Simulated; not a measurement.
# GeCo3Au2Gd2, r2SCAN: a self-consistent calculation at fixed positions

Program: an electronic-structure code (development build), plane waves with its own PAW datasets. The cell is a stack of two films. It was generated, and needn't be a real material.

## Input

Lengths are in Å, energies in eV and positions fractional. Keys for the starting density, mixing and convergence are left out.

```yaml
crystal:
  lattice:
    - [3.53783, -0.031171, 0.017688]
    - [-0.031171, 3.579171, -0.013141]
    - [0.054525, -0.040508, 10.941307]
  atoms:
    - { symbol: Ge, position: [0.575661, 0.088981, 0.088631] }
    - { symbol: Co, position: [0.071678, 0.608061, 0.099792], spin: 3.0 }
    - { symbol: Co, position: [0.522607, 0.610192, 0.257487], spin: -3.0 }
    - { symbol: Co, position: [0.056749, 0.070598, 0.243159], spin: 3.0 }
    - { symbol: Au, position: [0.309835, 0.4091, 0.597455] }
    - { symbol: Au, position: [0.332102, 0.367679, 0.909805] }
    - { symbol: Gd, position: [0.776991, 0.909968, 0.446983], spin: -7.0 }
    - { symbol: Gd, position: [0.765497, 0.922398, 0.755409], spin: 7.0 }
kpoints:
  mp_grid: { grid: [5, 5, 2], shift: [0.5, 0.5, 0.0] }
magnetization:
  spin_polarized: true
scf:
  occupations: { method: cold, width: 0.0113 }
hamiltonian:
  pseudopotentials: { kind: paw }
  xc: r2scan
basis:
  ecutwfc: 500
```

## Result

- Free energy: -64717.4837 eV per cell, -8089.6855 eV per atom (its zero depends on the PAW datasets)
- Energy extrapolated to zero smearing: -64717.4838 eV per cell
- Valence electrons: 139
- k-points at the start of the run: 26
- Spin: collinear
- Total spin moment of the cell: about -10.4 μB

Electrons near each atom are the smooth valence density's integral over a sphere (radii in Å: Ge 1.40, Co 1.39, Au 1.40, Gd 1.40). The spheres may overlap, only waves up to 11 Å⁻¹ are summed, and the values aren't ionic charges. The spin moments are the program's own, from other spheres that don't overlap.

| Atom | Electrons | Spin moment, μB |
|---|---|---|
| Ge 1 | 13.46 | -0.05 |
| Co 2 | 17.06 | 1.59 |
| Co 3 | 16.89 | 1.70 |
| Co 4 | 17.07 | 1.54 |
| Au 5 | 18.03 | -0.05 |
| Au 6 | 18.10 | 0.02 |
| Gd 7 | 15.97 | -7.11 |
| Gd 8 | 15.75 | -7.06 |

Long-wave Fourier components of the smooth valence density, as its integral over the cell times exp(-iG·r), in electrons:

| h k l | d, Å | Re | Im |
|---|---|---|---|
| 0 0 1 | 10.941 | 9.70 | -18.2 |
| 0 0 2 | 5.470 | -11.2 | -15.9 |
| 0 0 3 | 3.647 | -11.0 | 8.02 |
| 0 1 0 | 3.579 | 0.40 | 0.57 |
| 1 0 0 | 3.537 | -6.21 | -4.55 |
| 0 1 -1 | 3.409 | -18.0 | -2.10 |
| 0 1 1 | 3.394 | 3.52 | -10.9 |
| 1 0 1 | 3.376 | 1.49 | -18.1 |
| 1 0 -1 | 3.356 | -1.77 | -3.61 |
| 0 1 -2 | 3.005 | -9.88 | -17.0 |
| 0 1 2 | 2.985 | -10.1 | -0.48 |
| 1 0 2 | 2.984 | -13.0 | -12.6 |
| 1 0 -2 | 2.957 | 6.58 | -1.95 |
| 0 0 4 | 2.735 | 4.69 | -5.31 |

This state isn't known to be the ground state.
